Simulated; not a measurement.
# Fe2O6Ba2, r2SCAN: a self-consistent calculation at fixed positions

Program: an electronic-structure code (development build), plane waves with its own PAW datasets. The cell matches entry 4124844 of the Crystallography Open Database, at 0.985 times its volume per atom.

## Input

Lengths are in Å, energies in eV and positions fractional. Keys for the starting density, mixing and convergence are left out.

```yaml
crystal:
  lattice:
    - [4.00012414, 4.00012414, 0.0]
    - [4.00012414, -4.00012414, 0.0]
    - [0.0, 0.0, 4.00012414]
  atoms:
    - { symbol: Fe, position: [0.0, 0.5, 0.5] }
    - { symbol: Fe, position: [0.5, 0.0, 0.5] }
    - { symbol: O, position: [0.0, 0.5, 0.0] }
    - { symbol: O, position: [0.5, 0.0, 0.0] }
    - { symbol: O, position: [0.25, 0.75, 0.5] }
    - { symbol: O, position: [0.75, 0.25, 0.5] }
    - { symbol: O, position: [0.25, 0.25, 0.5] }
    - { symbol: O, position: [0.75, 0.75, 0.5] }
    - { symbol: Ba, position: [0.0, 0.0, 0.0] }
    - { symbol: Ba, position: [0.5, 0.5, 0.0] }
kpoints:
  mp_grid: { grid: [3, 3, 5], shift: [0.0, 0.0, 0.0] }
magnetization:
  spin_polarized: true
scf:
  occupations: { method: fermi_dirac, width: 0.0976 }
hamiltonian:
  pseudopotentials: { kind: paw }
  xc: r2scan
basis:
  ecutwfc: 500
```

## Result

- Free energy: -24318.4328 eV per cell, -2431.8433 eV per atom (its zero depends on the PAW datasets)
- Energy extrapolated to zero smearing: -24318.4033 eV per cell
- Valence electrons: 88
- k-points at the start of the run: 9
- Spin: collinear
- Total spin moment of the cell: about 8.1 μB

Electrons near each atom are the smooth valence density's integral over a sphere (radii in Å: Fe 1.40, O 0.95, Ba 1.40). The spheres may overlap, only waves up to 11 Å⁻¹ are summed, and the values aren't ionic charges. The spin moments are the program's own, from other spheres that don't overlap.

| Atom | Electrons | Spin moment, μB |
|---|---|---|
| Fe 1 | 15.88 | 3.37 |
| Fe 2 | 15.88 | 3.37 |
| O 3 | 5.66 | 0.12 |
| O 4 | 5.66 | 0.12 |
| O 5 | 5.66 | 0.14 |
| O 6 | 5.66 | 0.14 |
| O 7 | 5.66 | 0.14 |
| O 8 | 5.66 | 0.14 |
| Ba 9 | 7.41 | 0.01 |
| Ba 10 | 7.41 | 0.01 |

Long-wave Fourier components of the smooth valence density, as its integral over the cell times exp(-iG·r), in electrons:

| h k l | d, Å | Re | Im |
|---|---|---|---|
| 0 0 1 | 4.000 | -25.2 | 0.00 |
| 1 1 0 | 4.000 | -25.1 | 0.00 |
| 1 -1 0 | 4.000 | -25.1 | 0.00 |
| 0 2 0 | 2.829 | 18.9 | 0.00 |
| 1 1 1 | 2.829 | 18.9 | 0.00 |
| 1 1 -1 | 2.829 | 18.9 | 0.00 |
| 1 -1 1 | 2.829 | 18.9 | 0.00 |
| 1 -1 -1 | 2.829 | 18.9 | 0.00 |
| 2 0 0 | 2.829 | 18.9 | 0.00 |
| 0 2 1 | 2.309 | 6.42 | 0.00 |
| 0 2 -1 | 2.309 | 6.42 | 0.00 |
| 2 0 1 | 2.309 | 6.42 | 0.00 |
| 2 0 -1 | 2.309 | 6.42 | 0.00 |
| 0 0 2 | 2.000 | 36.6 | 0.00 |

This state isn't known to be the ground state.
